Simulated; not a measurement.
# SiVO3, HSE06: a self-consistent calculation at fixed positions

Program: an electronic-structure code (development build), plane waves with its own PAW datasets. The cell is a known structure type with other elements put in, at an estimated volume. It was generated, and needn't be a real material.

## Input

Lengths are in Å, energies in eV and positions fractional. Keys for the starting density, mixing and convergence are left out.

```yaml
crystal:
  lattice:
    - [3.64467382, 0.0, 0.0]
    - [0.0, 3.64467382, 0.0]
    - [0.0, 0.0, 3.64467382]
  atoms:
    - { symbol: Si, position: [0.0, 0.0, 0.0] }
    - { symbol: V, position: [0.5, 0.5, 0.5], spin: 2.0 }
    - { symbol: O, position: [0.0, 0.5, 0.5] }
    - { symbol: O, position: [0.5, 0.0, 0.5] }
    - { symbol: O, position: [0.5, 0.5, 0.0] }
kpoints:
  mp_grid: { grid: [2, 2, 2], shift: [0, 0, 0] }
magnetization:
  spin_polarized: true
scf:
  occupations: { method: cold, width: 0.015 }
hamiltonian:
  pseudopotentials: { kind: paw }
  xc: hse06
basis:
  ecutwfc: 420
```

## Result

The hybrid ran on the mesh above. Its free energy and density were then corrected to a 5×5×5 mesh, by adding the change that a PBE run showed between the two meshes.

- Free energy: -5247.8342 eV per cell, -1049.5668 eV per atom (its zero depends on the PAW datasets)
- Valence electrons: 35
- Spin: collinear
- Total spin moment of the cell: about 0.8 μB

Electrons near each atom are the smooth valence density's integral over a sphere (radii in Å: Si 1.40, V 1.40, O 0.95). The spheres may overlap, only waves up to 11 Å⁻¹ are summed, and the values aren't ionic charges. The spin moments are the program's own, from other spheres that don't overlap.

| Atom | Electrons | Spin moment, μB |
|---|---|---|
| Si 1 | 2.53 | 0.00 |
| V 2 | 14.71 | 0.42 |
| O 3 | 5.83 | -0.03 |
| O 4 | 5.83 | -0.05 |
| O 5 | 5.83 | -0.03 |

Long-wave Fourier components of the smooth valence density, as its integral over the cell times exp(-iG·r), in electrons:

| h k l | d, Å | Re | Im |
|---|---|---|---|
| 0 0 1 | 3.645 | -12.8 | 0.00 |
| 0 1 0 | 3.645 | -12.8 | 0.00 |
| 1 0 0 | 3.645 | -12.8 | 0.00 |
| 0 1 1 | 2.577 | 3.75 | 0.00 |
| 0 1 -1 | 2.577 | 3.75 | 0.00 |
| 1 0 1 | 2.577 | 3.73 | 0.00 |
| 1 0 -1 | 2.577 | 3.73 | 0.00 |
| 1 1 0 | 2.577 | 3.75 | 0.00 |
| 1 -1 0 | 2.577 | 3.75 | 0.00 |
| 1 1 1 | 2.104 | 3.94 | 0.00 |
| 1 1 -1 | 2.104 | 3.94 | 0.00 |
| 1 -1 1 | 2.104 | 3.94 | 0.00 |
| 1 -1 -1 | 2.104 | 3.94 | 0.00 |
| 0 0 2 | 1.822 | 12.8 | 0.00 |

This state isn't known to be the ground state. A hybrid can settle in a wrong state on a partly filled d or f shell, so these values are doubtful.
